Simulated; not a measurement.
# Cr2Mn4F2, r2SCAN: a self-consistent calculation at fixed positions

Program: an electronic-structure code (development build), plane waves with its own PAW datasets. The cell is a known structure type with other elements put in, at an estimated volume. It was generated, and needn't be a real material.

## Input

Lengths are in Å, energies in eV and positions fractional. Keys for the starting density, mixing and convergence are left out.

```yaml
crystal:
  lattice:
    - [0.0, 4.19581311, 0.0]
    - [4.19581311, 0.0, 0.0]
    - [2.09790655, 2.09790655, -5.03276983]
  atoms:
    - { symbol: Cr, position: [0.5, 0.5, 0.0], spin: 3.0 }
    - { symbol: Cr, position: [0.25, 0.75, 0.5], spin: 3.0 }
    - { symbol: Mn, position: [0.1595, 0.1595, 0.681], spin: 4.5 }
    - { symbol: Mn, position: [0.9095, 0.4095, 0.181], spin: 4.5 }
    - { symbol: Mn, position: [0.5905, 0.0905, 0.819], spin: 4.5 }
    - { symbol: Mn, position: [0.8405, 0.8405, 0.319], spin: 4.5 }
    - { symbol: F, position: [0.0, 0.0, 0.0] }
    - { symbol: F, position: [0.75, 0.25, 0.5] }
kpoints:
  mp_grid: { grid: [5, 5, 4], shift: [0.0, 0.0, 0.5] }
magnetization:
  spin_polarized: true
scf:
  occupations: { method: fermi_dirac }
hamiltonian:
  pseudopotentials: { kind: paw }
  xc: r2scan
basis:
  ecutwfc: 500
```

## Result

- Free energy: -23986.2694 eV per cell, -2998.2837 eV per atom (its zero depends on the PAW datasets)
- Energy extrapolated to zero smearing: -23986.2179 eV per cell
- Valence electrons: 102
- k-points at the start of the run: 50 (the crystal's symmetry wasn't imposed)
- Spin: collinear
- Total spin moment of the cell: about 0.0 μB

Electrons near each atom are the smooth valence density's integral over a sphere (radii in Å: Cr 1.40, Mn 1.40, F 0.96). The spheres may overlap, only waves up to 11 Å⁻¹ are summed, and the values aren't ionic charges. The spin moments are the program's own, from other spheres that don't overlap.

| Atom | Electrons | Spin moment, μB |
|---|---|---|
| Cr 1 | 13.72 | -2.76 |
| Cr 2 | 13.71 | 2.76 |
| Mn 3 | 16.26 | -1.96 |
| Mn 4 | 16.26 | 1.96 |
| Mn 5 | 16.26 | 1.96 |
| Mn 6 | 16.26 | -1.96 |
| F 7 | 7.20 | -0.10 |
| F 8 | 7.20 | 0.10 |

Long-wave Fourier components of the smooth valence density, as its integral over the cell times exp(-iG·r), in electrons:

| h k l | d, Å | Re | Im |
|---|---|---|---|
| 0 1 0 | 3.873 | 7.74 | -7.74 |
| 1 0 0 | 3.873 | 7.74 | 7.74 |
| 0 1 1 | 3.873 | 7.73 | 7.74 |
| 1 0 1 | 3.873 | 7.73 | -7.74 |
| 0 1 -1 | 2.620 | -22.6 | -22.6 |
| 1 0 -1 | 2.620 | -22.6 | 22.6 |
| 0 1 2 | 2.620 | -22.6 | 22.6 |
| 1 0 2 | 2.620 | -22.6 | -22.6 |
| 1 1 0 | 2.556 | 10.7 | 0.00 |
| 1 -1 1 | 2.556 | 10.7 | 0.00 |
| 1 -1 -1 | 2.556 | 10.7 | 0.00 |
| 1 1 2 | 2.556 | 10.7 | 0.00 |
| 0 0 2 | 2.516 | 1.80 | 0.00 |
| 0 2 1 | 2.098 | 53.7 | 0.00 |

This state isn't known to be the ground state.
